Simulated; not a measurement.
# Dy2, a composed functional: a self-consistent calculation at fixed positions

Program: an electronic-structure code (development build), plane waves with its own PAW datasets. The system is an isolated atom, molecule or cluster in a periodic box.

## Input

Lengths are in Å, energies in eV and positions fractional. Keys for the starting density, mixing and convergence are left out.

```yaml
crystal:
  lattice:
    - [12.951403, 0.0, 0.0]
    - [0.0, 10.511608, 0.0]
    - [0.0, 0.0, 11.913387]
  atoms:
    - { symbol: Dy, position: [0.593903, 0.190507, 0.328411] }
    - { symbol: Dy, position: [0.830138, 0.036975, 0.420732] }
kpoints:
  mp_grid: { grid: [1, 1, 1], shift: [0.0, 0.0, 0.0] }
magnetization:
  spin_polarized: false
scf:
  occupations: { method: fermi_dirac, width: 0.0264 }
  lower_state_search: standard
hamiltonian:
  pseudopotentials: { kind: paw }
  xc: { exchange: r2scan, correlation: pbe }
basis:
  ecutwfc: 500
```

## Result

- Free energy: -21217.1596 eV per cell, -10608.5798 eV per atom (its zero depends on the PAW datasets)
- Energy extrapolated to zero smearing: -21217.0846 eV per cell
- Valence electrons: 40
- k-points at the start of the run: 1
- Spin: not polarised

Electrons near each atom are the smooth valence density's integral over a sphere (radii in Å: Dy 1.40). The spheres may overlap, only waves up to 11 Å⁻¹ are summed, and the values aren't ionic charges.

| Atom | Electrons |
|---|---|
| Dy 1 | 17.71 |
| Dy 2 | 17.71 |

Long-wave Fourier components of the smooth valence density, as its integral over the cell times exp(-iG·r), in electrons:

| h k l | d, Å | Re | Im |
|---|---|---|---|
| 1 0 0 | 12.951 | -6.70 | 27.5 |
| 0 0 1 | 11.913 | -25.9 | -26.0 |
| 0 1 0 | 10.512 | 25.3 | -22.0 |
| 1 0 1 | 8.768 | 16.2 | -9.80 |
| 1 0 -1 | 8.768 | -17.4 | -28.4 |
| 1 1 0 | 8.162 | 16.2 | 31.5 |
| 1 -1 0 | 8.162 | -10.1 | 7.18 |
| 0 1 1 | 7.882 | -35.7 | -2.63 |
| 0 1 -1 | 7.882 | -1.77 | 26.0 |
| 1 1 1 | 6.733 | 9.25 | -28.7 |
| 1 1 -1 | 6.733 | -33.7 | -10.7 |
| 1 -1 1 | 6.733 | 2.01 | 0.35 |
| 1 -1 -1 | 6.733 | 3.46 | -20.8 |
| 2 0 0 | 6.476 | -2.71 | -1.40 |

This state isn't known to be the ground state.
